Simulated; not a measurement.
# F6NaMnCs2, a composed functional: a self-consistent calculation at fixed positions

Program: an electronic-structure code (development build), plane waves with its own PAW datasets. The cell is strained, with displaced atoms. It was generated, and needn't be a real material.

## Input

Lengths are in Å, energies in eV and positions fractional. Keys for the starting density, mixing and convergence are left out.

```yaml
crystal:
  lattice:
    - [-0.071366, 4.423111, 4.347105]
    - [4.251035, 0.036353, 4.239386]
    - [4.294583, 4.358939, -0.007195]
  atoms:
    - { symbol: F, position: [0.770924, 0.210567, 0.209455] }
    - { symbol: F, position: [0.215702, 0.795485, 0.210884] }
    - { symbol: F, position: [0.203721, 0.792343, 0.788058] }
    - { symbol: F, position: [0.777433, 0.218775, 0.775647] }
    - { symbol: F, position: [0.204102, 0.22901, 0.758481] }
    - { symbol: F, position: [0.764539, 0.798358, 0.225818] }
    - { symbol: Na, position: [0.518841, 0.494037, 0.474044] }
    - { symbol: Mn, position: [0.003524, 0.014177, 0.022565] }
    - { symbol: Cs, position: [0.247453, 0.266815, 0.273677] }
    - { symbol: Cs, position: [0.75926, 0.732835, 0.76835] }
kpoints:
  mp_grid: { grid: [4, 4, 4], shift: [0.5, 0.0, 0.5] }
magnetization:
  spin_polarized: true
scf:
  occupations: { method: fermi_dirac }
hamiltonian:
  pseudopotentials: { kind: paw }
  xc: { exchange: { b88: 0.37, pbe: 0.63 }, correlation: pbe }
basis:
  ecutwfc: 420
```

## Result

- Free energy: -21609.1507 eV per cell, -2160.9151 eV per atom (its zero depends on the PAW datasets)
- Energy extrapolated to zero smearing: -21609.1081 eV per cell
- Valence electrons: 84
- k-points at the start of the run: 32
- Spin: collinear
- Total spin moment of the cell: about 4.0 μB

Electrons near each atom are the smooth valence density's integral over a sphere (radii in Å: F 0.96, Na 1.40, Mn 1.40, Cs 1.40). The spheres may overlap, only waves up to 11 Å⁻¹ are summed, and the values aren't ionic charges. The spin moments are the program's own, from other spheres that don't overlap.

| Atom | Electrons | Spin moment, μB |
|---|---|---|
| F 1 | 6.83 | 0.06 |
| F 2 | 6.79 | 0.09 |
| F 3 | 6.71 | 0.01 |
| F 4 | 6.71 | 0.03 |
| F 5 | 6.77 | 0.07 |
| F 6 | 6.72 | 0.04 |
| Na 7 | 8.24 | 0.00 |
| Mn 8 | 16.30 | 2.90 |
| Cs 9 | 6.74 | 0.00 |
| Cs 10 | 6.73 | 0.00 |

Long-wave Fourier components of the smooth valence density, as its integral over the cell times exp(-iG·r), in electrons:

| h k l | d, Å | Re | Im |
|---|---|---|---|
| 1 0 0 | 5.089 | 13.1 | 1.18 |
| 0 0 1 | 4.990 | 11.8 | -2.67 |
| 1 1 1 | 4.977 | 15.2 | -3.13 |
| 0 1 0 | 4.922 | 12.8 | -1.77 |
| 1 0 1 | 4.372 | 22.5 | 2.16 |
| 0 1 1 | 4.307 | 23.1 | -0.41 |
| 1 1 0 | 4.295 | 22.8 | -1.28 |
| 2 1 1 | 3.100 | 13.7 | -4.42 |
| 1 0 -1 | 3.083 | 13.5 | -1.42 |
| 1 -1 0 | 3.078 | 14.1 | 0.00 |
| 1 1 2 | 3.059 | 12.9 | -4.33 |
| 0 1 -1 | 3.029 | 13.5 | 2.62 |
| 1 2 1 | 3.002 | 14.1 | -4.21 |
| 2 0 1 | 2.656 | 1.53 | -0.77 |

This state isn't known to be the ground state.
